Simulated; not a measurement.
# I2RuIn, LDA: a self-consistent calculation at fixed positions

Program: an electronic-structure code (development build), plane waves with its own PAW datasets. The cell is a known structure type with other elements put in, at an estimated volume. It was generated, and needn't be a real material.

## Input

Lengths are in Å, energies in eV and positions fractional. Keys for the starting density, mixing and convergence are left out.

```yaml
crystal:
  lattice:
    - [3.918148, 0.0, 0.0]
    - [0.0, 3.918148, 0.0]
    - [0.0, 0.0, 8.53308]
  atoms:
    - { symbol: I, position: [0.5, 0.5, 0.21628] }
    - { symbol: I, position: [0.5, 0.5, 0.78372] }
    - { symbol: Ru, position: [0.0, 0.0, 0.0] }
    - { symbol: In, position: [0.0, 0.0, 0.5] }
kpoints:
  mp_grid: { grid: [5, 5, 2], shift: [0.5, 0.5, 0.5] }
magnetization:
  spin_polarized: false
scf:
  occupations: { method: fermi_dirac }
  lower_state_search: "off"
hamiltonian:
  pseudopotentials: { kind: paw }
  xc: lda
basis:
  ecutwfc: 420
```

## Result

- Free energy: -25923.1214 eV per cell, -6480.7804 eV per atom (its zero depends on the PAW datasets)
- Energy extrapolated to zero smearing: -25922.9641 eV per cell
- Valence electrons: 63
- k-points at the start of the run: 6
- Spin: not polarised

Electrons near each atom are the smooth valence density's integral over a sphere (radii in Å: I 1.40, Ru 1.40, In 1.40). The spheres may overlap, only waves up to 11 Å⁻¹ are summed, and the values aren't ionic charges.

| Atom | Electrons |
|---|---|
| I 1 | 14.97 |
| I 2 | 14.97 |
| Ru 3 | 14.49 |
| In 4 | 11.23 |

Long-wave Fourier components of the smooth valence density, as its integral over the cell times exp(-iG·r), in electrons:

| h k l | d, Å | Re | Im |
|---|---|---|---|
| 0 0 1 | 8.533 | 9.64 | 0.00 |
| 0 0 2 | 4.266 | -1.63 | 0.00 |
| 0 1 0 | 3.918 | -3.66 | 0.00 |
| 1 0 0 | 3.918 | -3.66 | 0.00 |
| 0 1 1 | 3.561 | -2.39 | 0.00 |
| 0 1 -1 | 3.561 | -2.39 | 0.00 |
| 1 0 1 | 3.561 | -2.39 | 0.00 |
| 1 0 -1 | 3.561 | -2.39 | 0.00 |
| 0 1 2 | 2.886 | 34.3 | 0.00 |
| 0 1 -2 | 2.886 | 34.3 | 0.00 |
| 1 0 2 | 2.886 | 34.3 | 0.00 |
| 1 0 -2 | 2.886 | 34.3 | 0.00 |
| 0 0 3 | 2.844 | -9.43 | 0.00 |
| 1 1 0 | 2.771 | 34.7 | 0.00 |

This state isn't known to be the ground state.
